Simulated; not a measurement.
# Rh3BTb, a composed functional: a self-consistent calculation at fixed positions

Program: an electronic-structure code (development build), plane waves with its own PAW datasets. The cell matches entry 1511315 of the Crystallography Open Database, at 0.970 times its volume per atom.

## Input

Lengths are in Å, energies in eV and positions fractional. Keys for the starting density, mixing and convergence are left out.

```yaml
crystal:
  lattice:
    - [4.132865, 0.0, 0.0]
    - [0.0, 4.132865, 0.0]
    - [0.0, 0.0, 4.132865]
  atoms:
    - { symbol: Rh, position: [0.0, 0.5, 0.5] }
    - { symbol: Rh, position: [0.5, 0.0, 0.5] }
    - { symbol: Rh, position: [0.5, 0.5, 0.0] }
    - { symbol: B, position: [0.5, 0.5, 0.5] }
    - { symbol: Tb, position: [0.0, 0.0, 0.0] }
kpoints:
  mp_grid: { grid: [4, 4, 4], shift: [0.0, 0.0, 0.0] }
magnetization:
  spin_polarized: false
scf:
  occupations: { method: fermi_dirac }
  lower_state_search: "off"
hamiltonian:
  pseudopotentials: { kind: paw }
  xc: { exchange: b88, correlation: pbe }
basis:
  ecutwfc: 420
```

## Result

- Free energy: -29388.4143 eV per cell, -5877.6829 eV per atom (its zero depends on the PAW datasets)
- Energy extrapolated to zero smearing: -29387.9515 eV per cell
- Valence electrons: 73
- k-points at the start of the run: 10
- Spin: not polarised

Electrons near each atom are the smooth valence density's integral over a sphere (radii in Å: Rh 1.40, B 1.15, Tb 1.40). The spheres may overlap, only waves up to 11 Å⁻¹ are summed, and the values aren't ionic charges.

| Atom | Electrons |
|---|---|
| Rh 1 | 16.57 |
| Rh 2 | 16.57 |
| Rh 3 | 16.57 |
| B 4 | 3.56 |
| Tb 5 | 17.05 |

Long-wave Fourier components of the smooth valence density, as its integral over the cell times exp(-iG·r), in electrons:

| h k l | d, Å | Re | Im |
|---|---|---|---|
| 0 0 1 | 4.133 | -0.90 | 0.00 |
| 0 1 0 | 4.133 | -0.90 | 0.00 |
| 1 0 0 | 4.133 | -0.90 | 0.00 |
| 0 1 1 | 2.922 | 2.19 | 0.00 |
| 0 1 -1 | 2.922 | 2.19 | 0.00 |
| 1 0 1 | 2.922 | 2.19 | 0.00 |
| 1 0 -1 | 2.922 | 2.19 | 0.00 |
| 1 1 0 | 2.922 | 2.19 | 0.00 |
| 1 -1 0 | 2.922 | 2.19 | 0.00 |
| 1 1 1 | 2.386 | 34.0 | 0.00 |
| 1 1 -1 | 2.386 | 34.0 | 0.00 |
| 1 -1 1 | 2.386 | 34.0 | 0.00 |
| 1 -1 -1 | 2.386 | 34.0 | 0.00 |
| 0 0 2 | 2.066 | 29.5 | 0.00 |

This state isn't known to be the ground state.
